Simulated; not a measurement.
# WSr2O6Co, a composed functional: a self-consistent calculation at fixed positions

Program: an electronic-structure code (development build), plane waves with its own PAW datasets. The cell is a slab in vacuum. It was generated, and needn't be a real material.

## Input

Lengths are in Å, energies in eV and positions fractional. Keys for the starting density, mixing and convergence are left out.

```yaml
crystal:
  lattice:
    - [5.431032, 0.0, 0.0]
    - [2.616346, 4.862119, 0.0]
    - [0.0, 0.0, 20.28091606]
  atoms:
    - { symbol: W, position: [0.151821, 0.131613, 0.47494688], spin: 1.0 }
    - { symbol: Sr, position: [0.421375, 0.518825, 0.53722619] }
    - { symbol: Sr, position: [0.722904, 0.822403, 0.41911322] }
    - { symbol: O, position: [0.958819, 0.482945, 0.5252722] }
    - { symbol: O, position: [0.465796, 0.005105, 0.53389823] }
    - { symbol: O, position: [0.279181, 0.784079, 0.42030252] }
    - { symbol: O, position: [0.807462, 0.307351, 0.42816698] }
    - { symbol: O, position: [0.289118, 0.288947, 0.42298767] }
    - { symbol: O, position: [0.919118, 0.022291, 0.52806168] }
    - { symbol: Co, position: [0.749776, 0.862656, 0.58088678], spin: -3.0 }
kpoints:
  mp_grid: { grid: [4, 4, 1], shift: [0.5, 0.0, 0.0] }
magnetization:
  spin_polarized: true
scf:
  occupations: { method: fermi_dirac }
hamiltonian:
  pseudopotentials: { kind: paw }
  xc: { exchange: r2scan, correlation: pbe }
efield:
  axis: 3
  dipole_correction: true
  amplitude: 0.128
basis:
  ecutwfc: 500
```

## Result

- Free energy: -26050.4414 eV per cell, -2605.0441 eV per atom (its zero depends on the PAW datasets)
- Energy extrapolated to zero smearing: -26050.4364 eV per cell
- Valence electrons: 87
- k-points at the start of the run: 8
- Spin: collinear
- Total spin moment of the cell: about -3.0 μB

Electrons near each atom are the smooth valence density's integral over a sphere (radii in Å: W 1.40, Sr 1.40, O 0.95, Co 1.39). The spheres may overlap, only waves up to 11 Å⁻¹ are summed, and the values aren't ionic charges. The spin moments are the program's own, from other spheres that don't overlap.

| Atom | Electrons | Spin moment, μB |
|---|---|---|
| W 1 | 13.70 | -0.01 |
| Sr 2 | 8.00 | 0.00 |
| Sr 3 | 8.03 | 0.00 |
| O 4 | 5.73 | -0.06 |
| O 5 | 5.96 | -0.10 |
| O 6 | 5.65 | -0.02 |
| O 7 | 5.71 | -0.01 |
| O 8 | 5.84 | -0.02 |
| O 9 | 5.78 | -0.13 |
| Co 10 | 17.22 | -2.08 |

Long-wave Fourier components of the smooth valence density, as its integral over the cell times exp(-iG·r), in electrons:

| h k l | d, Å | Re | Im |
|---|---|---|---|
| 0 0 1 | 20.281 | -79.9 | -1.58 |
| 0 0 2 | 10.140 | 60.8 | 2.09 |
| 0 0 3 | 6.760 | -35.2 | -0.92 |
| 0 0 4 | 5.070 | 9.74 | -1.85 |
| 0 1 0 | 4.862 | 16.0 | 3.84 |
| 1 0 0 | 4.783 | 3.19 | 7.12 |
| 0 1 1 | 4.728 | -20.2 | 0.53 |
| 0 1 -1 | 4.728 | -8.82 | -5.07 |
| 1 1 0 | 4.700 | -14.3 | -0.29 |
| 1 0 1 | 4.655 | -11.2 | -6.21 |
| 1 0 -1 | 4.655 | 4.32 | -4.57 |
| 1 1 1 | 4.579 | 5.52 | -2.43 |
| 1 1 -1 | 4.579 | 19.6 | 4.92 |
| 0 1 2 | 4.384 | 20.5 | -6.52 |

This state isn't known to be the ground state.
